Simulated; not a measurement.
# Be6Rh2, PBE: a self-consistent calculation at fixed positions

Program: an electronic-structure code (development build), plane waves with its own PAW datasets. The cell is a known structure type with other elements put in, at an estimated volume. It was generated, and needn't be a real material.

## Input

Lengths are in Å, energies in eV and positions fractional. Keys for the starting density, mixing and convergence are left out.

```yaml
crystal:
  lattice:
    - [4.31818162, 0.0, 0.0]
    - [0.0, 4.31818162, 0.0]
    - [0.0, 0.0, 4.31818162]
  atoms:
    - { symbol: Be, position: [0.25, 0.0, 0.5] }
    - { symbol: Be, position: [0.5, 0.75, 0.0] }
    - { symbol: Be, position: [0.75, 0.0, 0.5] }
    - { symbol: Be, position: [0.5, 0.25, 0.0] }
    - { symbol: Be, position: [0.0, 0.5, 0.75] }
    - { symbol: Be, position: [0.0, 0.5, 0.25] }
    - { symbol: Rh, position: [0.0, 0.0, 0.0], spin: 1, spin_axis: [0.31271, 0.60702, -0.73057] }
    - { symbol: Rh, position: [0.5, 0.5, 0.5], spin: 1, spin_axis: [-0.50583, -0.34547, -0.79044] }
kpoints:
  mp_grid: { grid: [4, 4, 4], shift: [0.5, 0.5, 0.5] }
magnetization:
  noncollinear: true
  spin_orbit: false
scf:
  occupations: { method: gaussian, width: 0.0141 }
hamiltonian:
  pseudopotentials: { kind: paw }
  xc: pbe
basis:
  ecutwfc: 420
```

## Result

- Free energy: -13364.1307 eV per cell, -1670.5163 eV per atom (its zero depends on the PAW datasets)
- Energy extrapolated to zero smearing: -13364.1297 eV per cell
- Valence electrons: 46
- k-points at the start of the run: 4
- Spin: spinor wavefunctions
- Total spin moment of the cell: about (0.1, -0.1, 0.5) μB

Electrons near each atom are the smooth valence density's integral over a sphere (radii in Å: Be 1.31, Rh 1.40). The spheres may overlap, only waves up to 11 Å⁻¹ are summed, and the values aren't ionic charges. The spin moments are the program's own, under a smooth weight round each atom that overlaps its neighbours', so an atom can show some of a neighbour's spin and they needn't add up to the total.

| Atom | Electrons | Spin moment (x, y, z), μB |
|---|---|---|
| Be 1 | 2.19 | 0.01, -0.01, 0.05 |
| Be 2 | 2.19 | 0.01, -0.01, 0.05 |
| Be 3 | 2.19 | 0.01, -0.01, 0.05 |
| Be 4 | 2.19 | 0.01, -0.01, 0.05 |
| Be 5 | 2.19 | 0.01, -0.01, 0.05 |
| Be 6 | 2.19 | 0.01, -0.01, 0.05 |
| Rh 7 | 16.60 | 0.01, -0.01, 0.07 |
| Rh 8 | 16.60 | 0.01, -0.01, 0.07 |

Long-wave Fourier components of the smooth valence density, as its integral over the cell times exp(-iG·r), in electrons:

| h k l | d, Å | Re | Im |
|---|---|---|---|
| 0 1 1 | 3.053 | 20.5 | 0.00 |
| 0 1 -1 | 3.053 | 20.5 | 0.00 |
| 1 0 1 | 3.053 | 20.5 | 0.00 |
| 1 0 -1 | 3.053 | 20.5 | 0.00 |
| 1 1 0 | 3.053 | 20.5 | 0.00 |
| 1 -1 0 | 3.053 | 20.5 | 0.00 |
| 0 0 2 | 2.159 | 15.1 | 0.00 |
| 0 2 0 | 2.159 | 15.1 | 0.00 |
| 2 0 0 | 2.159 | 15.1 | 0.00 |
| 0 1 2 | 1.931 | 0.04 | 0.00 |
| 0 1 -2 | 1.931 | 0.04 | 0.00 |
| 0 2 1 | 1.931 | -0.04 | 0.00 |
| 0 2 -1 | 1.931 | -0.04 | 0.00 |
| 1 0 2 | 1.931 | -0.04 | 0.00 |

This state isn't known to be the ground state.
